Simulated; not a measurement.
# Ca4Li2, BLYP: a self-consistent calculation at fixed positions

Program: an electronic-structure code (development build), plane waves with its own PAW datasets. The cell is a known structure type with other elements put in, at an estimated volume, with no exact symmetry. It was generated, and needn't be a real material.

## Input

Lengths are in Å, energies in eV and positions fractional. Keys for the starting density, mixing and convergence are left out.

```yaml
crystal:
  lattice:
    - [-0.04917368, 4.50727788, 0.01438842]
    - [4.46904692, -0.04917368, 0.03940021]
    - [2.14372969, 2.2048742, -7.58651083]
  atoms:
    - { symbol: Ca, position: [0.506901, 0.995869, 0.987824] }
    - { symbol: Ca, position: [0.002145, 0.523262, 0.019298] }
    - { symbol: Ca, position: [0.342249, 0.288704, 0.367126] }
    - { symbol: Ca, position: [0.624073, 0.552575, 0.689114] }
    - { symbol: Li, position: [0.161719, 0.163436, 0.733619] }
    - { symbol: Li, position: [0.864191, 0.809882, 0.265992] }
kpoints:
  mp_grid: { grid: [4, 4, 3], shift: [0.5, 0.5, 0.0] }
magnetization:
  spin_polarized: false
scf:
  occupations: { method: fermi_dirac }
  lower_state_search: "off"
hamiltonian:
  pseudopotentials: { kind: paw }
  xc: blyp
basis:
  ecutwfc: 420
```

## Result

- Free energy: -7697.4393 eV per cell, -1282.9066 eV per atom (its zero depends on the PAW datasets)
- Energy extrapolated to zero smearing: -7697.3623 eV per cell
- Valence electrons: 46
- k-points at the start of the run: 24
- Spin: not polarised

Electrons near each atom are the smooth valence density's integral over a sphere (radii in Å: Ca 1.40, Li 1.40). The spheres may overlap, only waves up to 11 Å⁻¹ are summed, and the values aren't ionic charges.

| Atom | Electrons |
|---|---|
| Ca 1 | 8.66 |
| Ca 2 | 8.64 |
| Ca 3 | 8.45 |
| Ca 4 | 8.54 |
| Li 5 | 2.84 |
| Li 6 | 2.74 |

Long-wave Fourier components of the smooth valence density, as its integral over the cell times exp(-iG·r), in electrons:

| h k l | d, Å | Re | Im |
|---|---|---|---|
| 0 0 1 | 7.612 | 7.94 | 1.28 |
| 1 0 0 | 4.329 | -6.36 | -0.97 |
| 1 0 1 | 4.313 | -1.29 | -1.16 |
| 0 1 0 | 4.308 | -6.43 | -3.25 |
| 0 1 1 | 4.267 | 0.43 | 1.73 |
| 0 0 2 | 3.806 | 3.44 | 1.40 |
| 0 1 -1 | 3.383 | 5.66 | 6.99 |
| 1 0 -1 | 3.381 | 8.25 | 4.99 |
| 1 0 2 | 3.359 | 8.43 | -4.81 |
| 0 1 2 | 3.325 | 9.44 | 4.77 |
| 1 -1 0 | 3.208 | 2.81 | -5.41 |
| 1 1 1 | 3.138 | 1.82 | 5.55 |
| 1 -1 1 | 2.965 | -16.3 | 2.91 |
| 1 -1 -1 | 2.948 | -16.5 | 0.79 |

This state isn't known to be the ground state.
